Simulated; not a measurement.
# Tl2Mn3Br2O5, a composed functional +U: a self-consistent calculation at fixed positions

Program: an electronic-structure code (development build), plane waves with its own PAW datasets. The cell is a slab in vacuum. It was generated, and needn't be a real material.

## Input

Lengths are in Å, energies in eV and positions fractional. Keys for the starting density, mixing and convergence are left out.

```yaml
crystal:
  lattice:
    - [3.88798, 0.0, 0.0]
    - [-0.009193, -3.845123, 0.0]
    - [0.0, 0.0, 26.38010991]
  atoms:
    - { symbol: Tl, position: [0.986499, 0.978083, 0.60891044] }
    - { symbol: Tl, position: [0.47177, 0.460463, 0.32221246] }
    - { symbol: Mn, position: [0.506229, 0.474047, 0.67778754] }
    - { symbol: Mn, position: [0.478176, 0.484675, 0.53904221] }
    - { symbol: Mn, position: [0.959934, 0.955994, 0.39238108] }
    - { symbol: Br, position: [0.97325, 0.970266, 0.49855045] }
    - { symbol: Br, position: [0.494295, 0.485994, 0.42797333] }
    - { symbol: O, position: [0.002797, 0.989782, 0.67685831] }
    - { symbol: O, position: [0.472917, 0.991259, 0.60163751] }
    - { symbol: O, position: [0.982697, 0.46796, 0.60018671] }
    - { symbol: O, position: [0.972454, 0.447394, 0.32966282] }
    - { symbol: O, position: [0.457558, 0.959127, 0.32915199] }
kpoints:
  mp_grid: { grid: [5, 5, 1], shift: [0.0, 0.0, 0.0] }
magnetization:
  spin_polarized: false
scf:
  occupations: { method: fermi_dirac }
  lower_state_search: "off"
hamiltonian:
  pseudopotentials: { kind: paw }
  xc:
    exchange: { pbe: { weight: 1.0, kappa: 0.953, mu: 0.1016 } }
    correlation: lyp
  hubbard:
    projectors: all-electron-ortho-atomic
    sites: [{ species: Mn, l: d, u_eff: 2.29 }]
efield:
  axis: 3
  dipole_correction: true
  amplitude: 0.052
basis:
  ecutwfc: 420
```

## Result

- Free energy: -42220.2495 eV per cell, -3518.3541 eV per atom (its zero depends on the PAW datasets)
- Energy extrapolated to zero smearing: -42220.0837 eV per cell
- Valence electrons: 115
- k-points at the start of the run: 13
- Spin: not polarised

Electrons near each atom are the smooth valence density's integral over a sphere (radii in Å: Tl 1.40, Mn 1.40, Br 1.40, O 0.95). The spheres may overlap, only waves up to 11 Å⁻¹ are summed, and the values aren't ionic charges.

| Atom | Electrons |
|---|---|
| Tl 1 | 12.80 |
| Tl 2 | 12.14 |
| Mn 3 | 13.59 |
| Mn 4 | 13.81 |
| Mn 5 | 13.85 |
| Br 6 | 6.09 |
| Br 7 | 6.14 |
| O 8 | 5.66 |
| O 9 | 5.73 |
| O 10 | 5.76 |
| O 11 | 5.72 |
| O 12 | 5.75 |

Eigenvalues of the Hubbard occupation matrices (for one spin):

- Mn 3 3d: 0.03 0.07 0.78 0.96 0.98
- Mn 4 3d: 0.08 0.10 0.75 0.95 0.96
- Mn 5 3d: 0.09 0.11 0.71 0.96 0.96

Long-wave Fourier components of the smooth valence density, as its integral over the cell times exp(-iG·r), in electrons:

| h k l | d, Å | Re | Im |
|---|---|---|---|
| 0 0 1 | 26.380 | -79.4 | 3.11 |
| 0 0 2 | 13.190 | 6.19 | -7.19 |
| 0 0 3 | 8.793 | 40.3 | 11.2 |
| 0 0 4 | 6.595 | -32.1 | -13.0 |
| 0 0 5 | 5.276 | -1.46 | 11.3 |
| 0 0 6 | 4.397 | 15.6 | -7.38 |
| 1 0 0 | 3.888 | -6.43 | 0.74 |
| 1 0 1 | 3.846 | 1.66 | -2.19 |
| 1 0 -1 | 3.846 | 2.01 | 0.35 |
| 0 1 0 | 3.845 | -6.29 | -1.04 |
| 0 1 1 | 3.805 | 3.01 | -1.65 |
| 0 1 -1 | 3.805 | 0.86 | 0.82 |
| 0 0 7 | 3.769 | -0.79 | 3.75 |
| 1 0 2 | 3.729 | 3.13 | 4.72 |

This state isn't known to be the ground state.
